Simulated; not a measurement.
# SnP, PBE: a self-consistent calculation at fixed positions

Program: an electronic-structure code (development build), plane waves with its own PAW datasets. The cell is strained, with displaced atoms. It was generated, and needn't be a real material.

## Input

Lengths are in Å, energies in eV and positions fractional. Keys for the starting density, mixing and convergence are left out.

```yaml
crystal:
  lattice:
    - [0.05244, 3.833892, 0.015747]
    - [3.766693, 0.05244, 0.026907]
    - [1.888626, 1.930911, -2.921619]
  atoms:
    - { symbol: Sn, position: [0.03153, 0.006929, 0.991822] }
    - { symbol: P, position: [0.441302, 0.438233, 0.136295] }
kpoints:
  mp_grid: { grid: [6, 6, 6], shift: [0.0, 0.0, 0.5] }
magnetization:
  spin_polarized: false
scf:
  occupations: { method: fermi_dirac }
  lower_state_search: "off"
hamiltonian:
  pseudopotentials: { kind: paw }
  xc: pbe
basis:
  ecutwfc: 420
```

## Result

- Free energy: -6779.8432 eV per cell, -3389.9216 eV per atom (its zero depends on the PAW datasets)
- Energy extrapolated to zero smearing: -6779.8336 eV per cell
- Valence electrons: 19
- k-points at the start of the run: 108
- Spin: not polarised

Electrons near each atom are the smooth valence density's integral over a sphere (radii in Å: Sn 1.40, P 1.39). The spheres may overlap, only waves up to 11 Å⁻¹ are summed, and the values aren't ionic charges.

| Atom | Electrons |
|---|---|
| Sn 1 | 12.29 |
| P 2 | 4.55 |

Long-wave Fourier components of the smooth valence density, as its integral over the cell times exp(-iG·r), in electrons:

| h k l | d, Å | Re | Im |
|---|---|---|---|
| 1 0 0 | 3.224 | 6.52 | -2.44 |
| 1 0 1 | 3.200 | 6.67 | -0.29 |
| 0 1 0 | 3.192 | 6.66 | -1.14 |
| 0 1 1 | 3.152 | 6.70 | 0.96 |
| 0 0 1 | 2.943 | 9.11 | -0.93 |
| 1 1 1 | 2.724 | 8.71 | -1.54 |
| 1 -1 0 | 2.650 | 8.46 | -1.14 |
| 1 1 0 | 2.015 | 5.34 | -1.05 |
| 1 1 2 | 1.983 | 5.26 | -0.93 |
| 1 -1 1 | 1.973 | 5.25 | -0.72 |
| 1 -1 -1 | 1.965 | 5.14 | -0.87 |
| 2 0 1 | 1.916 | 4.79 | -1.68 |
| 0 2 1 | 1.883 | 4.91 | -0.18 |
| 1 0 -1 | 1.752 | 4.17 | -1.02 |

This state isn't known to be the ground state.
